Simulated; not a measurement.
# Sn4Co4Eu4, a composed functional: a self-consistent calculation at fixed positions

Program: an electronic-structure code (development build), plane waves with its own PAW datasets. The cell is a known structure type with other elements put in, at an estimated volume. It was generated, and needn't be a real material.

## Input

Lengths are in Å, energies in eV and positions fractional. Keys for the starting density, mixing and convergence are left out.

```yaml
crystal:
  lattice:
    - [7.486179, 0.0, 0.0]
    - [0.0, 4.739209, 0.0]
    - [0.0, 0.0, 7.848787]
  atoms:
    - { symbol: Sn, position: [0.756, 0.25, 0.623] }
    - { symbol: Sn, position: [0.744, 0.75, 0.123] }
    - { symbol: Sn, position: [0.256, 0.25, 0.877] }
    - { symbol: Sn, position: [0.244, 0.75, 0.377] }
    - { symbol: Co, position: [0.142, 0.25, 0.561] }
    - { symbol: Co, position: [0.358, 0.75, 0.061] }
    - { symbol: Co, position: [0.642, 0.25, 0.939] }
    - { symbol: Co, position: [0.858, 0.75, 0.439] }
    - { symbol: Eu, position: [0.021, 0.25, 0.18] }
    - { symbol: Eu, position: [0.479, 0.75, 0.68] }
    - { symbol: Eu, position: [0.521, 0.25, 0.32] }
    - { symbol: Eu, position: [0.979, 0.75, 0.82] }
kpoints:
  mp_grid: { grid: [3, 4, 3], shift: [0.0, 0.0, 0.5] }
magnetization:
  spin_polarized: false
scf:
  occupations: { method: fermi_dirac }
  lower_state_search: "off"
hamiltonian:
  pseudopotentials: { kind: paw }
  xc: { exchange: { b88: 0.77, rpw86: 0.23 }, correlation: lda }
basis:
  ecutwfc: 420
```

## Result

- Free energy: -80579.1910 eV per cell, -6714.9326 eV per atom (its zero depends on the PAW datasets)
- Energy extrapolated to zero smearing: -80578.2259 eV per cell
- Valence electrons: 192
- k-points at the start of the run: 12
- Spin: not polarised

Electrons near each atom are the smooth valence density's integral over a sphere (radii in Å: Sn 1.40, Co 1.39, Eu 1.40). The spheres may overlap, only waves up to 11 Å⁻¹ are summed, and the values aren't ionic charges.

| Atom | Electrons |
|---|---|
| Sn 1 | 12.44 |
| Sn 2 | 12.44 |
| Sn 3 | 12.44 |
| Sn 4 | 12.44 |
| Co 5 | 16.35 |
| Co 6 | 16.35 |
| Co 7 | 16.35 |
| Co 8 | 16.35 |
| Eu 9 | 14.81 |
| Eu 10 | 14.81 |
| Eu 11 | 14.81 |
| Eu 12 | 14.81 |

Long-wave Fourier components of the smooth valence density, as its integral over the cell times exp(-iG·r), in electrons:

| h k l | d, Å | Re | Im |
|---|---|---|---|
| 1 0 1 | 5.417 | -13.8 | 0.00 |
| 1 0 -1 | 5.417 | -13.8 | 0.00 |
| 0 1 1 | 4.057 | 6.48 | 0.00 |
| 0 1 -1 | 4.057 | -6.48 | 0.00 |
| 0 0 2 | 3.924 | 11.9 | 0.00 |
| 2 0 0 | 3.743 | -6.50 | 0.00 |
| 1 1 1 | 3.567 | 10.3 | 0.00 |
| 1 1 -1 | 3.567 | 10.3 | 0.00 |
| 1 -1 1 | 3.567 | -10.3 | 0.00 |
| 1 -1 -1 | 3.567 | -10.3 | 0.00 |
| 1 0 2 | 3.476 | 3.15 | 0.00 |
| 1 0 -2 | 3.476 | -3.15 | 0.00 |
| 2 0 1 | 3.379 | 7.64 | 0.00 |
| 2 0 -1 | 3.379 | -7.64 | 0.00 |

A later search on this cell and these settings reached a state 16 meV per atom lower, so the state above isn't the ground state.
